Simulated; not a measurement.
# F2Au2La2Se2, a composed functional: a self-consistent calculation at fixed positions

Program: an electronic-structure code (development build), plane waves with its own PAW datasets. The cell is disordered. It was generated, and needn't be a real material.

## Input

Lengths are in Å, energies in eV and positions fractional. Keys for the starting density, mixing and convergence are left out.

```yaml
crystal:
  lattice:
    - [5.804151, 0.443033, -0.925951]
    - [0.743901, 5.997312, -0.193638]
    - [-0.455094, 0.652174, 4.835236]
  atoms:
    - { symbol: F, position: [0.664147, 0.508476, 0.477965] }
    - { symbol: F, position: [0.985336, 0.687684, 0.408422] }
    - { symbol: Au, position: [0.073917, 0.356181, 0.684176] }
    - { symbol: Au, position: [0.84578, 0.013727, 0.584059] }
    - { symbol: La, position: [0.298151, 0.040659, 0.295944] }
    - { symbol: La, position: [0.671645, 0.337225, 0.999849] }
    - { symbol: Se, position: [0.199981, 0.60846, 0.069145] }
    - { symbol: Se, position: [0.733872, 0.823575, 0.015833] }
kpoints:
  mp_grid: { grid: [3, 3, 4], shift: [0.5, 0.0, 0.0] }
magnetization:
  spin_polarized: false
scf:
  occupations: { method: fermi_dirac, width: 0.0172 }
  lower_state_search: "off"
hamiltonian:
  pseudopotentials: { kind: paw }
  xc: { exchange: { rpw86: 0.55, pbe: 0.45 }, correlation: pbe }
total_charge: -1
basis:
  ecutwfc: 420
```

## Result

- Free energy: -51538.2197 eV per cell, -6442.2775 eV per atom (its zero depends on the PAW datasets)
- Energy extrapolated to zero smearing: -51538.2169 eV per cell
- Valence electrons: 107
- k-points at the start of the run: 19
- Spin: not polarised

Electrons near each atom are the smooth valence density's integral over a sphere (radii in Å: F 0.96, Au 1.40, La 1.40, Se 1.40). The spheres may overlap, only waves up to 11 Å⁻¹ are summed, and the values aren't ionic charges.

| Atom | Electrons |
|---|---|
| F 1 | 6.69 |
| F 2 | 6.77 |
| Au 3 | 17.99 |
| Au 4 | 18.00 |
| La 5 | 8.24 |
| La 6 | 8.29 |
| Se 7 | 15.18 |
| Se 8 | 15.20 |

Long-wave Fourier components of the smooth valence density, as its integral over the cell times exp(-iG·r), in electrons:

| h k l | d, Å | Re | Im |
|---|---|---|---|
| 0 1 0 | 5.862 | -3.91 | 4.74 |
| 1 0 0 | 5.575 | 23.8 | 12.4 |
| 0 0 1 | 4.712 | -0.49 | 4.04 |
| 1 1 0 | 4.600 | -8.57 | 16.4 |
| 1 0 -1 | 4.175 | -6.01 | -18.4 |
| 0 1 1 | 3.960 | 8.39 | 13.9 |
| 1 -1 0 | 3.644 | 2.75 | 18.0 |
| 1 1 -1 | 3.475 | -7.56 | 13.3 |
| 0 1 -1 | 3.440 | -23.4 | 13.8 |
| 1 -1 -1 | 3.331 | 14.2 | -0.77 |
| 1 0 1 | 3.210 | -18.6 | 5.58 |
| 1 1 1 | 3.135 | -1.18 | 5.20 |
| 0 2 0 | 2.931 | 7.58 | 4.06 |
| 1 2 0 | 2.880 | -17.2 | 1.68 |

This state isn't known to be the ground state.
